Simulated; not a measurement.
# Mn8Er4, BLYP: a self-consistent calculation at fixed positions

Program: an electronic-structure code (development build), plane waves with its own PAW datasets. The cell is a known structure type with other elements put in, at an estimated volume. It was generated, and needn't be a real material.

## Input

Lengths are in Å, energies in eV and positions fractional. Keys for the starting density, mixing and convergence are left out.

```yaml
crystal:
  lattice:
    - [5.288206, 0.0, 0.0]
    - [-2.644103, 4.579721, 0.0]
    - [0.0, 0.0, 8.642145]
  atoms:
    - { symbol: Mn, position: [0.0, 0.0, 0.0] }
    - { symbol: Mn, position: [0.0, 0.0, 0.5] }
    - { symbol: Er, position: [0.3333, 0.6667, 0.063] }
    - { symbol: Er, position: [0.6666, 0.3333, 0.563] }
    - { symbol: Er, position: [0.3333, 0.6667, 0.437] }
    - { symbol: Er, position: [0.6667, 0.3334, 0.937] }
    - { symbol: Mn, position: [0.833, 0.666, 0.25] }
    - { symbol: Mn, position: [0.167, 0.833, 0.75] }
    - { symbol: Mn, position: [0.334, 0.167, 0.25] }
    - { symbol: Mn, position: [0.167, 0.334, 0.75] }
    - { symbol: Mn, position: [0.833, 0.167, 0.25] }
    - { symbol: Mn, position: [0.666, 0.833, 0.75] }
kpoints:
  mp_grid: { grid: [4, 4, 2], shift: [0.0, 0.0, 0.5] }
magnetization:
  spin_polarized: false
scf:
  occupations: { method: fermi_dirac }
  lower_state_search: "off"
hamiltonian:
  pseudopotentials: { kind: paw }
  xc: blyp
basis:
  ecutwfc: 420
```

## Result

- Free energy: -79681.1173 eV per cell, -6640.0931 eV per atom (its zero depends on the PAW datasets)
- Energy extrapolated to zero smearing: -79679.8747 eV per cell
- Valence electrons: 208
- k-points at the start of the run: 10
- Spin: not polarised

Electrons near each atom are the smooth valence density's integral over a sphere (radii in Å: Mn 1.40, Er 1.40). The spheres may overlap, only waves up to 11 Å⁻¹ are summed, and the values aren't ionic charges.

| Atom | Electrons |
|---|---|
| Mn 1 | 14.51 |
| Mn 2 | 14.51 |
| Er 3 | 20.14 |
| Er 4 | 20.14 |
| Er 5 | 20.14 |
| Er 6 | 20.14 |
| Mn 7 | 14.52 |
| Mn 8 | 14.52 |
| Mn 9 | 14.52 |
| Mn 10 | 14.52 |
| Mn 11 | 14.52 |
| Mn 12 | 14.52 |

Long-wave Fourier components of the smooth valence density, as its integral over the cell times exp(-iG·r), in electrons:

| h k l | d, Å | Re | Im |
|---|---|---|---|
| 0 1 0 | 4.580 | 1.94 | 0.01 |
| 1 0 0 | 4.580 | 1.94 | -0.01 |
| 1 -1 0 | 4.580 | 1.93 | -0.01 |
| 0 0 2 | 4.321 | -0.39 | 0.00 |
| 0 1 1 | 4.047 | 1.69 | 0.00 |
| 0 1 -1 | 4.047 | -1.71 | 0.01 |
| 1 0 1 | 4.047 | -1.69 | 0.00 |
| 1 0 -1 | 4.047 | 1.71 | 0.01 |
| 1 -1 1 | 4.047 | 1.70 | 0.01 |
| 1 -1 -1 | 4.047 | -1.70 | -0.01 |
| 0 1 2 | 3.143 | -10.1 | 0.00 |
| 0 1 -2 | 3.143 | -10.1 | 0.01 |
| 1 0 2 | 3.143 | -10.1 | 0.00 |
| 1 0 -2 | 3.143 | -10.1 | -0.01 |

This state isn't known to be the ground state.
